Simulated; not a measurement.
# Al2S2O4Br6, PBE: a self-consistent calculation at fixed positions

Program: an electronic-structure code (development build), plane waves with its own PAW datasets. The cell is a known structure type with other elements put in, at an estimated volume. It was generated, and needn't be a real material.

## Input

Lengths are in Å, energies in eV and positions fractional. Keys for the starting density, mixing and convergence are left out.

```yaml
crystal:
  lattice:
    - [6.408721, 0.0, 0.0]
    - [-2.510131, 7.187502, 0.0]
    - [-2.314752, -1.436649, 7.622566]
  atoms:
    - { symbol: Al, position: [0.29391, 0.80173, 0.15625] }
    - { symbol: Al, position: [0.70609, 0.19827, 0.84375] }
    - { symbol: S, position: [0.38633, 0.75372, 0.77283] }
    - { symbol: S, position: [0.61367, 0.24628, 0.22717] }
    - { symbol: O, position: [0.382, 0.7677, 0.9637] }
    - { symbol: O, position: [0.618, 0.2323, 0.0363] }
    - { symbol: O, position: [0.5814, 0.9379, 0.7692] }
    - { symbol: O, position: [0.4186, 0.0621, 0.2308] }
    - { symbol: Br, position: [0.46215, 0.67201, 0.35508] }
    - { symbol: Br, position: [0.53785, 0.32799, 0.64492] }
    - { symbol: Br, position: [0.91884, 0.71687, 0.08914] }
    - { symbol: Br, position: [0.08116, 0.28313, 0.91086] }
    - { symbol: Br, position: [0.07711, 0.79712, 0.63785] }
    - { symbol: Br, position: [0.92289, 0.20288, 0.36215] }
kpoints:
  mp_grid: { grid: [3, 3, 3], shift: [0.5, 0.0, 0.0] }
magnetization:
  spin_polarized: false
scf:
  occupations: { method: cold, width: 0.0717 }
  lower_state_search: "off"
hamiltonian:
  pseudopotentials: { kind: paw }
  xc: pbe
basis:
  ecutwfc: 420
```

## Result

- Free energy: -21853.2600 eV per cell, -1560.9471 eV per atom (its zero depends on the PAW datasets)
- Energy extrapolated to zero smearing: -21853.2600 eV per cell
- Valence electrons: 84
- k-points at the start of the run: 14
- Spin: not polarised

Electrons near each atom are the smooth valence density's integral over a sphere (radii in Å: Al 1.40, S 1.32, O 0.95, Br 1.40). The spheres may overlap, only waves up to 11 Å⁻¹ are summed, and the values aren't ionic charges.

| Atom | Electrons |
|---|---|
| Al 1 | 3.23 |
| Al 2 | 3.23 |
| S 3 | 7.06 |
| S 4 | 7.06 |
| O 5 | 5.91 |
| O 6 | 5.91 |
| O 7 | 5.89 |
| O 8 | 5.89 |
| Br 9 | 6.20 |
| Br 10 | 6.20 |
| Br 11 | 6.20 |
| Br 12 | 6.20 |
| Br 13 | 6.19 |
| Br 14 | 6.19 |

Long-wave Fourier components of the smooth valence density, as its integral over the cell times exp(-iG·r), in electrons:

| h k l | d, Å | Re | Im |
|---|---|---|---|
| 0 0 1 | 7.623 | 11.5 | 0.00 |
| 0 1 0 | 7.063 | 8.65 | 0.00 |
| 0 1 -1 | 5.738 | 9.49 | 0.00 |
| 1 0 0 | 5.713 | -16.9 | 0.00 |
| 1 -1 0 | 5.547 | -20.5 | 0.00 |
| 1 0 -1 | 5.528 | -5.93 | 0.00 |
| 1 -1 -1 | 4.911 | -2.70 | 0.00 |
| 0 1 1 | 4.760 | -4.95 | 0.00 |
| 1 -1 1 | 4.154 | -14.1 | 0.00 |
| 1 0 1 | 3.985 | 0.39 | 0.00 |
| 1 1 -1 | 3.950 | -4.57 | 0.00 |
| 0 0 2 | 3.811 | -7.71 | 0.00 |
| 1 1 0 | 3.810 | 7.40 | 0.00 |
| 1 0 -2 | 3.801 | 7.63 | 0.00 |

This state isn't known to be the ground state.
